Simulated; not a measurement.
# Pb2I2F2, PBE: a self-consistent calculation at fixed positions

Program: an electronic-structure code (development build), plane waves with its own PAW datasets. The cell is strained, with displaced atoms. It was generated, and needn't be a real material.

## Input

Lengths are in Å, energies in eV and positions fractional. Keys for the starting density, mixing and convergence are left out.

```yaml
crystal:
  lattice:
    - [4.14502, -0.072636, 0.025696]
    - [-0.072636, 4.140476, -0.026342]
    - [0.053364, -0.054706, 8.641199]
  atoms:
    - { symbol: Pb, position: [0.20899, 0.243018, 0.159442] }
    - { symbol: Pb, position: [0.723999, 0.767089, 0.828106] }
    - { symbol: I, position: [0.235544, 0.233542, 0.657229] }
    - { symbol: I, position: [0.766288, 0.742855, 0.327997] }
    - { symbol: F, position: [0.732921, 0.255967, 0.003937] }
    - { symbol: F, position: [0.250129, 0.728215, 0.004898] }
kpoints:
  mp_grid: { grid: [4, 4, 2], shift: [0.5, 0.0, 0.5] }
magnetization:
  spin_polarized: false
scf:
  occupations: { method: fermi_dirac }
  lower_state_search: "off"
hamiltonian:
  pseudopotentials: { kind: paw }
  xc: pbe
basis:
  ecutwfc: 420
```

## Result

- Free energy: -40458.3710 eV per cell, -6743.0618 eV per atom (its zero depends on the PAW datasets)
- Energy extrapolated to zero smearing: -40458.3710 eV per cell
- Valence electrons: 76
- k-points at the start of the run: 16
- Spin: not polarised

Electrons near each atom are the smooth valence density's integral over a sphere (radii in Å: Pb 1.40, I 1.40, F 0.96). The spheres may overlap, only waves up to 11 Å⁻¹ are summed, and the values aren't ionic charges.

| Atom | Electrons |
|---|---|
| Pb 1 | 11.84 |
| Pb 2 | 11.79 |
| I 3 | 15.12 |
| I 4 | 15.15 |
| F 5 | 6.68 |
| F 6 | 6.69 |

Long-wave Fourier components of the smooth valence density, as its integral over the cell times exp(-iG·r), in electrons:

| h k l | d, Å | Re | Im |
|---|---|---|---|
| 0 0 1 | 8.640 | 10.3 | -0.67 |
| 0 0 2 | 4.320 | -9.53 | -2.59 |
| 1 0 0 | 4.143 | 2.66 | 0.13 |
| 0 1 0 | 4.138 | 1.10 | -0.03 |
| 1 0 1 | 3.753 | 3.99 | -2.97 |
| 0 1 -1 | 3.750 | -5.91 | -1.82 |
| 1 0 -1 | 3.718 | -6.55 | 3.74 |
| 0 1 1 | 3.715 | 4.25 | 2.26 |
| 1 0 2 | 3.008 | -32.1 | -5.36 |
| 0 1 -2 | 3.007 | 28.8 | -1.75 |
| 1 -1 0 | 2.980 | 23.5 | 1.86 |
| 1 0 -2 | 2.972 | 28.4 | -0.07 |
| 0 1 2 | 2.970 | -31.9 | -3.60 |
| 0 0 3 | 2.880 | 15.7 | 0.12 |

This state isn't known to be the ground state.
